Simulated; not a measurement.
# Sr2Se12Pb2, a composed functional: a self-consistent calculation at fixed positions

Program: an electronic-structure code (development build), plane waves with its own PAW datasets. The cell is a known structure type with other elements put in, then strained and with its atoms displaced. It was generated, and needn't be a real material.

## Input

Lengths are in Å, energies in eV and positions fractional. Keys for the starting density, mixing and convergence are left out.

```yaml
crystal:
  lattice:
    - [6.054744, -0.020171, 0.009137]
    - [-0.020171, 6.028614, -0.009496]
    - [0.015713, -0.016331, 10.403967]
  atoms:
    - { symbol: Sr, position: [0.997762, 0.003502, 0.002598] }
    - { symbol: Sr, position: [0.008862, 0.008227, 0.504377] }
    - { symbol: Se, position: [0.198988, 0.187898, 0.254229] }
    - { symbol: Se, position: [0.801972, 0.195568, 0.7549] }
    - { symbol: Se, position: [0.792844, 0.808811, 0.247286] }
    - { symbol: Se, position: [0.181389, 0.813619, 0.749144] }
    - { symbol: Se, position: [0.80846, 0.797978, 0.751632] }
    - { symbol: Se, position: [0.19916, 0.807881, 0.24311] }
    - { symbol: Se, position: [0.200954, 0.20248, 0.749144] }
    - { symbol: Se, position: [0.8009, 0.204286, 0.252712] }
    - { symbol: Se, position: [0.982347, 0.508141, 0.501347] }
    - { symbol: Se, position: [0.494979, 0.994995, 0.999442] }
    - { symbol: Se, position: [0.506, 0.509621, 0.000206] }
    - { symbol: Se, position: [0.507799, 0.497593, 0.495906] }
    - { symbol: Pb, position: [0.493115, 0.505221, 0.254511] }
    - { symbol: Pb, position: [0.499745, 0.511398, 0.749503] }
kpoints:
  mp_grid: { grid: [3, 3, 2], shift: [0.5, 0.0, 0.5] }
magnetization:
  spin_polarized: false
scf:
  occupations: { method: fermi_dirac }
  lower_state_search: "off"
hamiltonian:
  pseudopotentials: { kind: paw }
  xc:
    exchange: { pbe: { weight: 1.0, kappa: 1.02, mu: 0.2687 } }
    correlation: lyp
basis:
  ecutwfc: 420
```

## Result

- Free energy: -97076.2912 eV per cell, -6067.2682 eV per atom (its zero depends on the PAW datasets)
- Energy extrapolated to zero smearing: -97076.1448 eV per cell
- Valence electrons: 240
- k-points at the start of the run: 9
- Spin: not polarised

Electrons near each atom are the smooth valence density's integral over a sphere (radii in Å: Sr 1.40, Se 1.40, Pb 1.40). The spheres may overlap, only waves up to 11 Å⁻¹ are summed, and the values aren't ionic charges.

| Atom | Electrons |
|---|---|
| Sr 1 | 8.15 |
| Sr 2 | 8.14 |
| Se 3 | 15.31 |
| Se 4 | 15.23 |
| Se 5 | 15.24 |
| Se 6 | 15.37 |
| Se 7 | 15.37 |
| Se 8 | 15.30 |
| Se 9 | 15.27 |
| Se 10 | 15.23 |
| Se 11 | 14.89 |
| Se 12 | 14.86 |
| Se 13 | 15.05 |
| Se 14 | 15.10 |
| Pb 15 | 12.41 |
| Pb 16 | 12.36 |

Long-wave Fourier components of the smooth valence density, as its integral over the cell times exp(-iG·r), in electrons:

| h k l | d, Å | Re | Im |
|---|---|---|---|
| 0 0 1 | 10.404 | 0.32 | -0.13 |
| 1 0 0 | 6.055 | 1.02 | 2.05 |
| 0 1 0 | 6.029 | 2.26 | 1.90 |
| 1 0 1 | 5.240 | -27.8 | 2.03 |
| 1 0 -1 | 5.226 | -26.9 | -4.31 |
| 0 1 -1 | 5.223 | 28.9 | 2.58 |
| 0 1 1 | 5.209 | 28.2 | 1.56 |
| 0 0 2 | 5.202 | -61.9 | 0.83 |
| 1 -1 0 | 4.286 | 45.0 | -3.62 |
| 1 1 0 | 4.258 | 43.4 | -5.10 |
| 1 -1 1 | 3.969 | 0.86 | 4.60 |
| 1 -1 -1 | 3.957 | -2.83 | 1.80 |
| 1 0 2 | 3.951 | -28.9 | -0.02 |
| 0 1 -2 | 3.945 | -31.2 | 1.93 |

This state isn't known to be the ground state.
